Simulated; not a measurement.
# HoO2H5, PBE: a self-consistent calculation at fixed positions

Program: an electronic-structure code (development build), plane waves with its own PAW datasets. The system is an isolated atom, molecule or cluster in a periodic box.

## Input

Lengths are in Å, energies in eV and positions fractional. Keys for the starting density, mixing and convergence are left out.

```yaml
crystal:
  lattice:
    - [11.023324, 0.0, 0.0]
    - [0.0, 12.133155, 0.0]
    - [0.0, 0.0, 11.712115]
  atoms:
    - { symbol: Ho, position: [0.461944626, 0.542231701, 0.528568381] }
    - { symbol: O, position: [0.646745676, 0.547537174, 0.404600441] }
    - { symbol: H, position: [0.643178443, 0.518857409, 0.332479403] }
    - { symbol: O, position: [0.408033504, 0.370399082, 0.635120723] }
    - { symbol: H, position: [0.356291375, 0.320941839, 0.605933713] }
    - { symbol: H, position: [0.353254324, 0.679058161, 0.524942801] }
    - { symbol: H, position: [0.361768386, 0.475177445, 0.385812707] }
    - { symbol: H, position: [0.554432313, 0.607029681, 0.667520597] }
kpoints:
  mp_grid: { grid: [1, 1, 1], shift: [0.0, 0.0, 0.0] }
magnetization:
  spin_polarized: false
scf:
  occupations: { method: fermi_dirac, width: 0.0263 }
  lower_state_search: "off"
hamiltonian:
  pseudopotentials: { kind: paw }
  xc: pbe
basis:
  ecutwfc: 420
```

## Result

- Free energy: -12525.1277 eV per cell, -1565.6410 eV per atom (its zero depends on the PAW datasets)
- Energy extrapolated to zero smearing: -12525.0716 eV per cell
- Valence electrons: 38
- k-points at the start of the run: 1
- Spin: not polarised

Electrons near each atom are the smooth valence density's integral over a sphere (radii in Å: Ho 1.40, O 0.95, H 0.66). The spheres may overlap, only waves up to 11 Å⁻¹ are summed, and the values aren't ionic charges.

| Atom | Electrons |
|---|---|
| Ho 1 | 18.77 |
| O 2 | 5.72 |
| H 3 | 1.20 |
| O 4 | 5.74 |
| H 5 | 1.26 |
| H 6 | 0.58 |
| H 7 | 0.53 |
| H 8 | 0.55 |

Long-wave Fourier components of the smooth valence density, as its integral over the cell times exp(-iG·r), in electrons:

| h k l | d, Å | Re | Im |
|---|---|---|---|
| 0 1 0 | 12.133 | -32.7 | 3.31 |
| 0 0 1 | 11.712 | -32.0 | 4.86 |
| 1 0 0 | 11.023 | -31.2 | -4.34 |
| 0 1 1 | 8.427 | 31.1 | -6.91 |
| 0 1 -1 | 8.427 | 24.7 | -1.34 |
| 1 1 0 | 8.159 | 24.2 | -0.35 |
| 1 -1 0 | 8.159 | 30.0 | 5.36 |
| 1 0 1 | 8.027 | 32.9 | -1.48 |
| 1 0 -1 | 8.027 | 20.4 | 9.39 |
| 1 1 1 | 6.695 | -29.2 | 3.70 |
| 1 1 -1 | 6.695 | -14.9 | -1.67 |
| 1 -1 1 | 6.695 | -27.8 | -1.34 |
| 1 -1 -1 | 6.695 | -22.2 | -10.8 |
| 0 2 0 | 6.067 | 20.7 | -7.55 |

This state isn't known to be the ground state.
